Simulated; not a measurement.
# Ho2Ir2Os2, PBE: a self-consistent calculation at fixed positions

Program: an electronic-structure code (development build), plane waves with its own PAW datasets. The cell is a known structure type with other elements put in, at an estimated volume. It was generated, and needn't be a real material.

## Input

Lengths are in Å, energies in eV and positions fractional. Keys for the starting density, mixing and convergence are left out.

```yaml
crystal:
  lattice:
    - [4.034158, 0.0, 0.0]
    - [0.0, 4.034158, 0.0]
    - [0.0, 0.0, 6.73459]
  atoms:
    - { symbol: Ho, position: [0.25, 0.25, 0.679] }
    - { symbol: Ho, position: [0.75, 0.75, 0.321] }
    - { symbol: Ir, position: [0.25, 0.25, 0.175] }
    - { symbol: Ir, position: [0.75, 0.75, 0.825] }
    - { symbol: Os, position: [0.75, 0.25, 0.0] }
    - { symbol: Os, position: [0.25, 0.75, 0.0] }
kpoints:
  mp_grid: { grid: [5, 5, 3], shift: [0.5, 0.5, 0.0] }
magnetization:
  spin_polarized: false
scf:
  occupations: { method: gaussian, width: 0.2341 }
  lower_state_search: "off"
hamiltonian:
  pseudopotentials: { kind: paw }
  xc: pbe
basis:
  ecutwfc: 420
```

## Result

- Free energy: -69269.7052 eV per cell, -11544.9509 eV per atom (its zero depends on the PAW datasets)
- Energy extrapolated to zero smearing: -69269.0975 eV per cell
- Valence electrons: 108
- k-points at the start of the run: 12
- Spin: not polarised

Electrons near each atom are the smooth valence density's integral over a sphere (radii in Å: Ho 1.40, Ir 1.40, Os 1.40). The spheres may overlap, only waves up to 11 Å⁻¹ are summed, and the values aren't ionic charges.

| Atom | Electrons |
|---|---|
| Ho 1 | 19.12 |
| Ho 2 | 19.12 |
| Ir 3 | 16.85 |
| Ir 4 | 16.85 |
| Os 5 | 15.83 |
| Os 6 | 15.83 |

Long-wave Fourier components of the smooth valence density, as its integral over the cell times exp(-iG·r), in electrons:

| h k l | d, Å | Re | Im |
|---|---|---|---|
| 0 0 1 | 6.735 | 25.8 | 0.00 |
| 0 1 1 | 3.461 | 6.73 | 0.00 |
| 0 1 -1 | 3.461 | -6.73 | 0.00 |
| 1 0 1 | 3.461 | 6.73 | 0.00 |
| 1 0 -1 | 3.461 | -6.73 | 0.00 |
| 0 0 2 | 3.367 | -11.4 | 0.00 |
| 1 1 0 | 2.853 | -27.9 | 0.00 |
| 1 -1 0 | 2.853 | 27.9 | 0.00 |
| 1 1 1 | 2.627 | 18.5 | 0.00 |
| 1 1 -1 | 2.627 | 18.5 | 0.00 |
| 1 -1 1 | 2.627 | -18.5 | 0.00 |
| 1 -1 -1 | 2.627 | -18.5 | 0.00 |
| 0 1 2 | 2.585 | -32.4 | 0.00 |
| 0 1 -2 | 2.585 | 32.4 | 0.00 |

This state isn't known to be the ground state.
